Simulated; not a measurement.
# Si4Fe8V4, r2SCAN: a self-consistent calculation at fixed positions

Program: an electronic-structure code (development build), plane waves with its own PAW datasets. The cell is a slab in vacuum. It was generated, and needn't be a real material.

## Input

Lengths are in Å, energies in eV and positions fractional. Keys for the starting density, mixing and convergence are left out.

```yaml
crystal:
  lattice:
    - [4.027797, 0.0, 0.0]
    - [1.990399, 3.447416, 0.0]
    - [0.0, 0.0, 29.10925135]
  atoms:
    - { symbol: Si, position: [0.589657, 0.65896, 0.31707412] }
    - { symbol: Si, position: [0.969023, 0.022896, 0.43079201] }
    - { symbol: Si, position: [0.305319, 0.330892, 0.54148483] }
    - { symbol: Si, position: [0.617294, 0.724019, 0.65551383] }
    - { symbol: Fe, position: [0.29462, 0.243005, 0.29200339] }
    - { symbol: Fe, position: [0.641704, 0.626833, 0.40028406] }
    - { symbol: Fe, position: [0.945591, 0.980665, 0.51736597] }
    - { symbol: Fe, position: [0.294535, 0.365085, 0.63204248] }
    - { symbol: Fe, position: [0.954228, 0.97431, 0.34484281] }
    - { symbol: Fe, position: [0.294662, 0.299226, 0.46123589] }
    - { symbol: Fe, position: [0.624888, 0.668305, 0.56544687] }
    - { symbol: Fe, position: [0.976848, 0.016954, 0.68127086] }
    - { symbol: V, position: [0.262079, 0.308685, 0.36669454] }
    - { symbol: V, position: [0.618748, 0.673786, 0.48808896] }
    - { symbol: V, position: [0.017695, 0.969388, 0.60165341] }
    - { symbol: V, position: [0.280695, 0.361875, 0.70799661] }
kpoints:
  mp_grid: { grid: [5, 5, 1], shift: [0.5, 0.5, 0.0] }
magnetization:
  spin_polarized: false
scf:
  occupations: { method: fermi_dirac, width: 0.013 }
  lower_state_search: "off"
hamiltonian:
  pseudopotentials: { kind: paw }
  xc: r2scan
efield:
  axis: 3
  dipole_correction: true
basis:
  ecutwfc: 500
```

## Result

- Free energy: -50109.2157 eV per cell, -3131.8260 eV per atom (its zero depends on the PAW datasets)
- Energy extrapolated to zero smearing: -50109.2109 eV per cell
- Valence electrons: 196
- k-points at the start of the run: 13
- Spin: not polarised

Electrons near each atom are the smooth valence density's integral over a sphere (radii in Å: Si 1.40, Fe 1.40, V 1.40). The spheres may overlap, only waves up to 11 Å⁻¹ are summed, and the values aren't ionic charges.

| Atom | Electrons |
|---|---|
| Si 1 | 3.90 |
| Si 2 | 3.85 |
| Si 3 | 4.02 |
| Si 4 | 3.89 |
| Fe 5 | 15.89 |
| Fe 6 | 16.22 |
| Fe 7 | 16.39 |
| Fe 8 | 16.49 |
| Fe 9 | 16.24 |
| Fe 10 | 16.31 |
| Fe 11 | 16.38 |
| Fe 12 | 16.33 |
| V 13 | 12.81 |
| V 14 | 12.80 |
| V 15 | 12.70 |
| V 16 | 12.26 |

Long-wave Fourier components of the smooth valence density, as its integral over the cell times exp(-iG·r), in electrons:

| h k l | d, Å | Re | Im |
|---|---|---|---|
| 0 0 1 | 29.109 | -136 | 1.21 |
| 0 0 2 | 14.555 | 19.6 | -1.44 |
| 0 0 3 | 9.703 | 41.1 | 1.05 |
| 0 0 4 | 7.277 | -17.8 | -1.65 |
| 0 0 5 | 5.822 | -23.7 | 3.98 |
| 0 0 6 | 4.851 | 26.0 | -5.51 |
| 0 0 7 | 4.159 | -4.12 | 1.71 |
| 0 0 8 | 3.639 | -0.49 | 7.98 |
| 1 0 0 | 3.488 | 7.57 | -19.9 |
| 1 1 0 | 3.467 | -6.49 | 8.56 |
| 1 0 1 | 3.463 | -1.17 | 12.9 |
| 1 0 -1 | 3.463 | -2.60 | -6.21 |
| 0 1 0 | 3.447 | 6.19 | -15.7 |
| 1 1 1 | 3.443 | -6.31 | 18.2 |

This state isn't known to be the ground state.
